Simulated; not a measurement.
# B6Si, a composed functional: a self-consistent calculation at fixed positions

Program: an electronic-structure code (development build), plane waves with its own PAW datasets. The cell is strained, with displaced atoms. It was generated, and needn't be a real material.

## Input

Lengths are in Å, energies in eV and positions fractional. Keys for the starting density, mixing and convergence are left out.

```yaml
crystal:
  lattice:
    - [4.197901, 0.067378, -0.054756]
    - [0.067378, 4.163172, 0.032922]
    - [-0.054756, 0.032922, 4.078259]
  atoms:
    - { symbol: B, position: [0.162099, 0.508972, 0.509018] }
    - { symbol: B, position: [0.496914, 0.162827, 0.465421] }
    - { symbol: B, position: [0.719888, 0.536164, 0.518717] }
    - { symbol: B, position: [0.447235, 0.80023, 0.438593] }
    - { symbol: B, position: [0.520875, 0.467294, 0.214288] }
    - { symbol: B, position: [0.529951, 0.482022, 0.760887] }
    - { symbol: Si, position: [0.998841, 0.030223, 0.00629] }
kpoints:
  mp_grid: { grid: [4, 4, 5], shift: [0.5, 0.5, 0.5] }
magnetization:
  spin_polarized: false
scf:
  occupations: { method: fermi_dirac }
  lower_state_search: "off"
hamiltonian:
  pseudopotentials: { kind: paw }
  xc: { exchange: r2scan, correlation: pbe }
basis:
  ecutwfc: 500
```

## Result

- Free energy: -1570.9415 eV per cell, -224.4202 eV per atom (its zero depends on the PAW datasets)
- Energy extrapolated to zero smearing: -1570.9403 eV per cell
- Valence electrons: 22
- k-points at the start of the run: 40
- Spin: not polarised

Electrons near each atom are the smooth valence density's integral over a sphere (radii in Å: B 1.15, Si 1.40). The spheres may overlap, only waves up to 11 Å⁻¹ are summed, and the values aren't ionic charges.

| Atom | Electrons |
|---|---|
| B 1 | 3.03 |
| B 2 | 3.52 |
| B 3 | 4.31 |
| B 4 | 3.79 |
| B 5 | 3.70 |
| B 6 | 3.79 |
| Si 7 | 2.47 |

Long-wave Fourier components of the smooth valence density, as its integral over the cell times exp(-iG·r), in electrons:

| h k l | d, Å | Re | Im |
|---|---|---|---|
| 1 0 0 | 4.195 | -5.55 | 0.31 |
| 0 1 0 | 4.161 | -4.66 | -0.18 |
| 0 0 1 | 4.077 | -5.45 | -0.83 |
| 1 1 0 | 3.004 | 2.30 | -0.73 |
| 1 0 -1 | 2.964 | 2.99 | -0.52 |
| 0 1 1 | 2.937 | 2.08 | -1.44 |
| 1 -1 0 | 2.907 | 1.70 | -1.13 |
| 0 1 -1 | 2.888 | 1.90 | -0.05 |
| 1 0 1 | 2.885 | 2.08 | 1.00 |
| 1 1 -1 | 2.427 | 1.52 | 0.28 |
| 1 1 1 | 2.410 | 1.65 | 0.53 |
| 1 -1 -1 | 2.402 | 1.52 | -0.12 |
| 1 -1 1 | 2.334 | 1.67 | 0.65 |
| 2 0 0 | 2.098 | 1.63 | -0.91 |

This state isn't known to be the ground state.
